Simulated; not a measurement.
# F6Zr, r2SCAN: a self-consistent calculation at fixed positions

Program: an electronic-structure code (development build), plane waves with its own PAW datasets. The cell is a crystal's, with a point defect. It was generated, and needn't be a real material.

## Input

Lengths are in Å, energies in eV and positions fractional. Keys for the starting density, mixing and convergence are left out.

```yaml
crystal:
  lattice:
    - [0.04274, 4.086932, 4.047182]
    - [3.820766, 0.08197, 4.007952]
    - [3.972519, 4.199454, -0.069783]
  atoms:
    - { symbol: F, position: [0.299678, 0.735673, 0.208993] }
    - { symbol: F, position: [0.193372, 0.726815, 0.773741] }
    - { symbol: F, position: [0.82518, 0.250194, 0.701968] }
    - { symbol: F, position: [0.774902, 0.244973, 0.29395] }
    - { symbol: F, position: [0.263795, 0.231285, 0.737443] }
    - { symbol: F, position: [0.762676, 0.803155, 0.235492] }
    - { symbol: Zr, position: [0.046208, 0.963366, 0.985031] }
kpoints:
  mp_grid: { grid: [4, 4, 4], shift: [0.5, 0.5, 0.5] }
magnetization:
  spin_polarized: false
scf:
  occupations: { method: fermi_dirac }
  lower_state_search: "off"
hamiltonian:
  pseudopotentials: { kind: paw }
  xc: r2scan
basis:
  ecutwfc: 500
```

## Result

- Free energy: -9051.9566 eV per cell, -1293.1367 eV per atom (its zero depends on the PAW datasets)
- Energy extrapolated to zero smearing: -9051.7472 eV per cell
- Valence electrons: 54
- k-points at the start of the run: 32
- Spin: not polarised

Electrons near each atom are the smooth valence density's integral over a sphere (radii in Å: F 0.96, Zr 1.40). The spheres may overlap, only waves up to 11 Å⁻¹ are summed, and the values aren't ionic charges.

| Atom | Electrons |
|---|---|
| F 1 | 6.64 |
| F 2 | 6.76 |
| F 3 | 6.54 |
| F 4 | 6.45 |
| F 5 | 6.61 |
| F 6 | 6.72 |
| Zr 7 | 11.05 |

Long-wave Fourier components of the smooth valence density, as its integral over the cell times exp(-iG·r), in electrons:

| h k l | d, Å | Re | Im |
|---|---|---|---|
| 0 0 1 | 4.760 | 7.27 | 0.90 |
| 1 1 1 | 4.650 | 7.54 | 0.09 |
| 1 0 0 | 4.584 | 11.9 | -2.49 |
| 0 1 0 | 4.521 | 9.39 | 1.61 |
| 1 0 1 | 4.098 | 19.2 | -1.36 |
| 1 1 0 | 4.061 | 18.6 | -0.10 |
| 0 1 1 | 3.871 | 18.3 | 7.38 |
| 0 1 -1 | 2.894 | -4.79 | 8.42 |
| 1 1 2 | 2.885 | -3.77 | 0.49 |
| 2 1 1 | 2.876 | -5.63 | 5.86 |
| 1 0 -1 | 2.841 | -6.90 | -10.0 |
| 1 2 1 | 2.765 | -3.14 | 2.53 |
| 1 -1 0 | 2.748 | -4.70 | 1.79 |
| 1 0 2 | 2.502 | 1.08 | 0.70 |

This state isn't known to be the ground state.
